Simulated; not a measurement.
# Br4Zn2, r2SCAN: a self-consistent calculation at fixed positions

Program: an electronic-structure code (development build), plane waves with its own PAW datasets. The cell is a crystal's, with a point defect. It was generated, and needn't be a real material.

## Input

Lengths are in Å, energies in eV and positions fractional. Keys for the starting density, mixing and convergence are left out.

```yaml
crystal:
  lattice:
    - [6.087658, 3.590664, 0.008853]
    - [-1.968579, 3.485631, -0.051573]
    - [0.017799, -2.408321, 6.4963]
  atoms:
    - { symbol: Br, position: [0.019718, 0.010558, 0.004084] }
    - { symbol: Zn, position: [0.497831, 0.494944, 0.005382] }
    - { symbol: Br, position: [0.140385, 0.384404, 0.750907] }
    - { symbol: Br, position: [0.631637, 0.862522, 0.741014] }
    - { symbol: Zn, position: [0.372858, 0.158276, 0.243203] }
    - { symbol: Br, position: [0.855989, 0.632353, 0.260974] }
kpoints:
  mp_grid: { grid: [3, 5, 3], shift: [0.0, 0.5, 0.0] }
magnetization:
  spin_polarized: false
scf:
  occupations: { method: fermi_dirac }
  lower_state_search: "off"
hamiltonian:
  pseudopotentials: { kind: paw }
  xc: r2scan
basis:
  ecutwfc: 500
```

## Result

- Free energy: -17821.9351 eV per cell, -2970.3225 eV per atom (its zero depends on the PAW datasets)
- Energy extrapolated to zero smearing: -17821.8359 eV per cell
- Valence electrons: 52
- k-points at the start of the run: 23
- Spin: not polarised

Electrons near each atom are the smooth valence density's integral over a sphere (radii in Å: Br 1.40, Zn 1.40). The spheres may overlap, only waves up to 11 Å⁻¹ are summed, and the values aren't ionic charges.

| Atom | Electrons |
|---|---|
| Br 1 | 5.92 |
| Zn 2 | 10.77 |
| Br 3 | 5.93 |
| Br 4 | 5.98 |
| Zn 5 | 10.80 |
| Br 6 | 5.92 |

Long-wave Fourier components of the smooth valence density, as its integral over the cell times exp(-iG·r), in electrons:

| h k l | d, Å | Re | Im |
|---|---|---|---|
| 1 0 0 | 6.956 | -9.37 | -4.17 |
| 0 0 1 | 6.470 | 16.3 | -5.48 |
| 1 0 -1 | 5.219 | -2.43 | -5.62 |
| 1 0 1 | 4.369 | -8.89 | 2.43 |
| 0 1 -1 | 3.851 | 0.24 | 1.16 |
| 0 1 0 | 3.796 | -3.34 | -4.97 |
| 2 0 0 | 3.478 | 10.3 | 4.75 |
| 1 1 -1 | 3.467 | 11.3 | -4.92 |
| 1 -1 0 | 3.387 | 15.3 | -5.51 |
| 2 0 -1 | 3.317 | -6.67 | 0.15 |
| 1 1 0 | 3.279 | -6.48 | 1.60 |
| 1 -1 1 | 3.279 | -6.35 | -3.09 |
| 0 0 2 | 3.235 | -6.53 | -1.64 |
| 1 0 -2 | 3.154 | -0.46 | 1.73 |

This state isn't known to be the ground state.
